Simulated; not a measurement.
# La4Fe4Ge11Si, a composed functional: a self-consistent calculation at fixed positions

Program: an electronic-structure code (development build), plane waves with its own PAW datasets. The cell is a crystal's, with a point defect. It was generated, and needn't be a real material.

## Input

Lengths are in Å, energies in eV and positions fractional. Keys for the starting density, mixing and convergence are left out.

```yaml
crystal:
  lattice:
    - [-2.298597, 6.735812, 5.135544]
    - [6.866451, -2.280349, 5.168771]
    - [2.253109, 2.234862, -5.141787]
  atoms:
    - { symbol: La, position: [0.002625, 0.999728, 0.003769] }
    - { symbol: La, position: [0.010286, 0.493408, 0.499882] }
    - { symbol: La, position: [0.497729, 0.997764, 0.509634] }
    - { symbol: La, position: [0.505923, 0.499581, 0.993646] }
    - { symbol: Fe, position: [0.333832, 0.340433, 0.349859], spin: 4.0 }
    - { symbol: Fe, position: [0.334289, 0.832158, 0.832937], spin: 4.0 }
    - { symbol: Fe, position: [0.832613, 0.322367, 0.808513], spin: 4.0 }
    - { symbol: Fe, position: [0.831131, 0.822847, 0.33266], spin: 4.0 }
    - { symbol: Ge, position: [0.215929, 0.230027, 0.567824] }
    - { symbol: Ge, position: [0.226506, 0.722583, 0.069532] }
    - { symbol: Ge, position: [0.698153, 0.21779, 0.053643] }
    - { symbol: Ge, position: [0.720087, 0.710421, 0.568081] }
    - { symbol: Si, position: [0.370771, 0.12781, 0.974823] }
    - { symbol: Ge, position: [0.37106, 0.622054, 0.49596] }
    - { symbol: Ge, position: [0.872416, 0.13295, 0.463955] }
    - { symbol: Ge, position: [0.883159, 0.614606, 0.967934] }
    - { symbol: Ge, position: [0.141072, 0.381117, 0.990907] }
    - { symbol: Ge, position: [0.131201, 0.874043, 0.489187] }
    - { symbol: Ge, position: [0.629024, 0.379931, 0.490519] }
    - { symbol: Ge, position: [0.615177, 0.890085, 0.986506] }
kpoints:
  mp_grid: { grid: [3, 2, 4], shift: [0.5, 0.5, 0.0] }
magnetization:
  spin_polarized: true
scf:
  occupations: { method: fermi_dirac, width: 0.0263 }
hamiltonian:
  pseudopotentials: { kind: paw }
  xc: { exchange: r2scan, correlation: pbe }
basis:
  ecutwfc: 500
```

## Result

- Free energy: -90968.8963 eV per cell, -4548.4448 eV per atom (its zero depends on the PAW datasets)
- Energy extrapolated to zero smearing: -90968.8862 eV per cell
- Valence electrons: 266
- k-points at the start of the run: 12
- Spin: collinear

Electrons near each atom are the smooth valence density's integral over a sphere (radii in Å: La 1.40, Fe 1.40, Ge 1.40, Si 1.40). The spheres may overlap, only waves up to 11 Å⁻¹ are summed, and the values aren't ionic charges. The spin moments are the program's own, from other spheres that don't overlap.

| Atom | Electrons | Spin moment, μB |
|---|---|---|
| La 1 | 8.06 | -0.13 |
| La 2 | 8.11 | -0.11 |
| La 3 | 8.12 | -0.11 |
| La 4 | 8.09 | -0.12 |
| Fe 5 | 15.82 | 2.02 |
| Fe 6 | 15.87 | 1.95 |
| Fe 7 | 15.73 | 2.24 |
| Fe 8 | 15.56 | 2.48 |
| Ge 9 | 13.03 | -0.08 |
| Ge 10 | 12.96 | -0.09 |
| Ge 11 | 12.95 | -0.10 |
| Ge 12 | 12.95 | -0.10 |
| Si 13 | 3.13 | -0.07 |
| Ge 14 | 12.96 | -0.06 |
| Ge 15 | 12.92 | -0.06 |
| Ge 16 | 12.88 | -0.06 |
| Ge 17 | 12.91 | -0.07 |
| Ge 18 | 12.90 | -0.07 |
| Ge 19 | 12.95 | -0.06 |
| Ge 20 | 12.96 | -0.06 |

Long-wave Fourier components of the smooth valence density, as its integral over the cell times exp(-iG·r), in electrons:

| h k l | d, Å | Re | Im |
|---|---|---|---|
| 0 1 0 | 8.356 | -9.90 | 5.32 |
| 1 0 0 | 8.220 | 3.52 | 3.85 |
| 1 -1 0 | 6.427 | -3.90 | 10.1 |
| 1 0 -1 | 5.468 | 4.47 | 5.96 |
| 0 1 -1 | 5.454 | -1.72 | 10.4 |
| 1 1 0 | 5.420 | 9.71 | 1.56 |
| 0 0 1 | 5.405 | -12.4 | 3.30 |
| 1 1 -1 | 5.147 | -50.9 | -2.06 |
| 0 2 0 | 4.178 | -42.0 | 38.2 |
| 1 -1 -1 | 4.160 | -44.6 | 36.7 |
| 1 -1 1 | 4.114 | -43.0 | -21.3 |
| 2 0 0 | 4.110 | -45.3 | 16.8 |
| 0 2 -1 | 4.028 | 5.88 | 6.82 |
| 1 -2 0 | 4.008 | -14.4 | 7.21 |

This state isn't known to be the ground state.
